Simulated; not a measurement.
# Sr2InTaO6, r2SCAN: a self-consistent calculation at fixed positions

Program: an electronic-structure code (development build), plane waves with its own PAW datasets. The cell is strained, with displaced atoms. It was generated, and needn't be a real material.

## Input

Lengths are in Å, energies in eV and positions fractional. Keys for the starting density, mixing and convergence are left out.

```yaml
crystal:
  lattice:
    - [-2.889312, 2.942184, 4.130007]
    - [2.82264, -3.05006, 4.168159]
    - [2.886826, 3.047574, -4.206402]
  atoms:
    - { symbol: Sr, position: [0.210473, 0.744227, 0.496954] }
    - { symbol: Sr, position: [0.781858, 0.249756, 0.502259] }
    - { symbol: In, position: [0.975376, 0.982741, 0.970482] }
    - { symbol: Ta, position: [0.471693, 0.48055, 0.974073] }
    - { symbol: O, position: [0.2735, 0.311226, 0.048702] }
    - { symbol: O, position: [0.738062, 0.70548, 0.932733] }
    - { symbol: O, position: [0.200321, 0.206535, 0.449079] }
    - { symbol: O, position: [0.278736, 0.749202, 0.950583] }
    - { symbol: O, position: [0.801468, 0.761808, 0.502067] }
    - { symbol: O, position: [0.730955, 0.211268, 0.01002] }
kpoints:
  mp_grid: { grid: [4, 4, 4], shift: [0.0, 0.5, 0.5] }
magnetization:
  spin_polarized: false
scf:
  occupations: { method: methfessel_paxton, width: 0.1151 }
  lower_state_search: "off"
hamiltonian:
  pseudopotentials: { kind: paw }
  xc: r2scan
basis:
  ecutwfc: 500
```

## Result

- Free energy: -26089.2375 eV per cell, -2608.9237 eV per atom (its zero depends on the PAW datasets)
- Energy extrapolated to zero smearing: -26089.2375 eV per cell
- Valence electrons: 82
- k-points at the start of the run: 32
- Spin: not polarised

Electrons near each atom are the smooth valence density's integral over a sphere (radii in Å: Sr 1.40, In 1.40, Ta 1.40, O 0.95). The spheres may overlap, only waves up to 11 Å⁻¹ are summed, and the values aren't ionic charges.

| Atom | Electrons |
|---|---|
| Sr 1 | 8.03 |
| Sr 2 | 7.98 |
| In 3 | 12.20 |
| Ta 4 | 11.40 |
| O 5 | 5.77 |
| O 6 | 5.73 |
| O 7 | 5.74 |
| O 8 | 5.75 |
| O 9 | 5.76 |
| O 10 | 5.74 |

Long-wave Fourier components of the smooth valence density, as the integral over the cell of the density times exp(-iG·r), in electrons:

| h k l | d, Å | Re | Im |
|---|---|---|---|
| 0 1 -1 | 4.916 | 4.31 | -0.39 |
| 1 0 0 | 4.797 | 4.41 | 0.18 |
| 1 0 -1 | 4.736 | -4.65 | 0.21 |
| 0 1 0 | 4.671 | 0.10 | 0.57 |
| 1 1 -1 | 4.148 | 14.6 | 2.07 |
| 1 -1 0 | 4.134 | 15.8 | 1.52 |
| 0 0 1 | 4.130 | 14.9 | 3.37 |
| 1 -1 1 | 2.994 | 13.7 | 3.74 |
| 1 1 -2 | 2.969 | 12.5 | 2.00 |
| 0 2 -1 | 2.939 | 14.8 | 1.81 |
| 2 0 -1 | 2.918 | 12.8 | 3.78 |
| 1 1 0 | 2.886 | 14.2 | 4.88 |
| 1 -1 -1 | 2.854 | 12.2 | 2.69 |
| 0 1 -2 | 2.547 | 6.88 | -1.35 |

This state isn't known to be the ground state.
